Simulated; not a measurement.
# Sb, PBEsol: a self-consistent calculation at fixed positions

Program: an electronic-structure code (development build), plane waves with its own PAW datasets. The system is an isolated atom, molecule or cluster in a periodic box.

## Input

Lengths are in Å, energies in eV and positions fractional. Keys for the starting density, mixing and convergence are left out.

```yaml
crystal:
  lattice:
    - [10.597203, 0.0, 0.0]
    - [0.0, 11.064605, 0.0]
    - [0.0, 0.0, 9.896959]
  atoms:
    - { symbol: Sb, position: [0.665596, 0.466379, 0.390845] }
kpoints:
  mp_grid: { grid: [1, 1, 1], shift: [0.0, 0.0, 0.0] }
magnetization:
  spin_polarized: false
scf:
  occupations: { method: fermi_dirac }
  lower_state_search: "off"
hamiltonian:
  pseudopotentials: { kind: paw }
  xc: pbesol
basis:
  ecutwfc: 420
```

## Result

- Free energy: -6403.9496 eV per cell, -6403.9496 eV per atom (its zero depends on the PAW datasets)
- Energy extrapolated to zero smearing: -6403.7417 eV per cell
- Valence electrons: 15
- k-points at the start of the run: 1
- Spin: not polarised

Electrons near each atom are the smooth valence density's integral over a sphere (radii in Å: Sb 1.40). The spheres may overlap, only waves up to 11 Å⁻¹ are summed, and the values aren't ionic charges.

| Atom | Electrons |
|---|---|
| Sb 1 | 12.80 |

Long-wave Fourier components of the smooth valence density, as its integral over the cell times exp(-iG·r), in electrons:

| h k l | d, Å | Re | Im |
|---|---|---|---|
| 0 1 0 | 11.065 | -13.9 | -2.99 |
| 1 0 0 | 10.597 | -7.17 | 12.2 |
| 0 0 1 | 9.897 | -10.9 | -8.91 |
| 1 1 0 | 7.653 | 9.13 | -9.97 |
| 1 -1 0 | 7.653 | 4.24 | -12.8 |
| 0 1 1 | 7.377 | 8.37 | 10.5 |
| 0 1 -1 | 7.377 | 11.9 | -6.13 |
| 1 0 1 | 7.233 | 12.5 | -4.64 |
| 1 0 -1 | 7.233 | -2.07 | -13.2 |
| 1 1 1 | 6.054 | -12.6 | 1.82 |
| 1 1 -1 | 6.054 | -0.71 | 12.7 |
| 1 -1 1 | 6.054 | -10.8 | 6.84 |
| 1 -1 -1 | 6.054 | 4.58 | 11.9 |
| 0 2 0 | 5.532 | 11.3 | 5.09 |

This state isn't known to be the ground state.
